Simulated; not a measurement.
# Tl2Sb2As, r2SCAN: a self-consistent calculation at fixed positions

Program: an electronic-structure code (development build), plane waves with its own PAW datasets. The cell is a crystal's, with a point defect. It was generated, and needn't be a real material.

## Input

Lengths are in Å, energies in eV and positions fractional. Keys for the starting density, mixing and convergence are left out.

```yaml
crystal:
  lattice:
    - [4.009304, -0.019777, -4.122257]
    - [0.00339, 4.164975, 0.023168]
    - [4.021736, 0.026558, 4.13469]
  atoms:
    - { symbol: Tl, position: [0.99295, 0.011801, 0.001976] }
    - { symbol: Tl, position: [0.492983, 0.003084, 0.502762] }
    - { symbol: Sb, position: [0.003242, 0.4927, 0.503987] }
    - { symbol: Sb, position: [0.501689, 0.490318, 0.000611] }
    - { symbol: As, position: [0.127467, 0.549051, 0.163229] }
kpoints:
  mp_grid: { grid: [3, 4, 3], shift: [0.0, 0.5, 0.0] }
magnetization:
  spin_polarized: false
scf:
  occupations: { method: gaussian, width: 0.0971 }
  lower_state_search: "off"
hamiltonian:
  pseudopotentials: { kind: paw }
  xc: r2scan
basis:
  ecutwfc: 500
```

## Result

- Free energy: -40775.0907 eV per cell, -8155.0181 eV per atom (its zero depends on the PAW datasets)
- Energy extrapolated to zero smearing: -40775.0825 eV per cell
- Valence electrons: 71
- k-points at the start of the run: 18
- Spin: not polarised

Electrons near each atom are the smooth valence density's integral over a sphere (radii in Å: Tl 1.40, Sb 1.40, As 1.40). The spheres may overlap, only waves up to 11 Å⁻¹ are summed, and the values aren't ionic charges.

| Atom | Electrons |
|---|---|
| Tl 1 | 11.55 |
| Tl 2 | 11.20 |
| Sb 3 | 13.40 |
| Sb 4 | 13.11 |
| As 5 | 15.05 |

Long-wave Fourier components of the smooth valence density, as its integral over the cell times exp(-iG·r), in electrons:

| h k l | d, Å | Re | Im |
|---|---|---|---|
| 0 0 1 | 5.766 | 6.81 | -10.9 |
| 1 0 0 | 5.748 | 9.14 | -9.56 |
| 0 1 0 | 4.165 | -15.3 | 1.59 |
| 1 0 -1 | 4.128 | 7.53 | 3.72 |
| 1 0 1 | 4.016 | -6.91 | -10.1 |
| 0 1 1 | 3.391 | -2.52 | 9.84 |
| 1 -1 0 | 3.383 | -9.61 | 5.53 |
| 1 1 0 | 3.362 | -4.87 | 9.50 |
| 0 1 -1 | 3.362 | -8.13 | -7.55 |
| 1 -1 -1 | 2.949 | 22.4 | -4.59 |
| 1 1 -1 | 2.916 | 20.8 | 1.89 |
| 1 1 1 | 2.893 | 35.7 | 8.52 |
| 1 -1 1 | 2.888 | 29.7 | 9.48 |
| 0 0 2 | 2.883 | 25.8 | -9.60 |

This state isn't known to be the ground state.
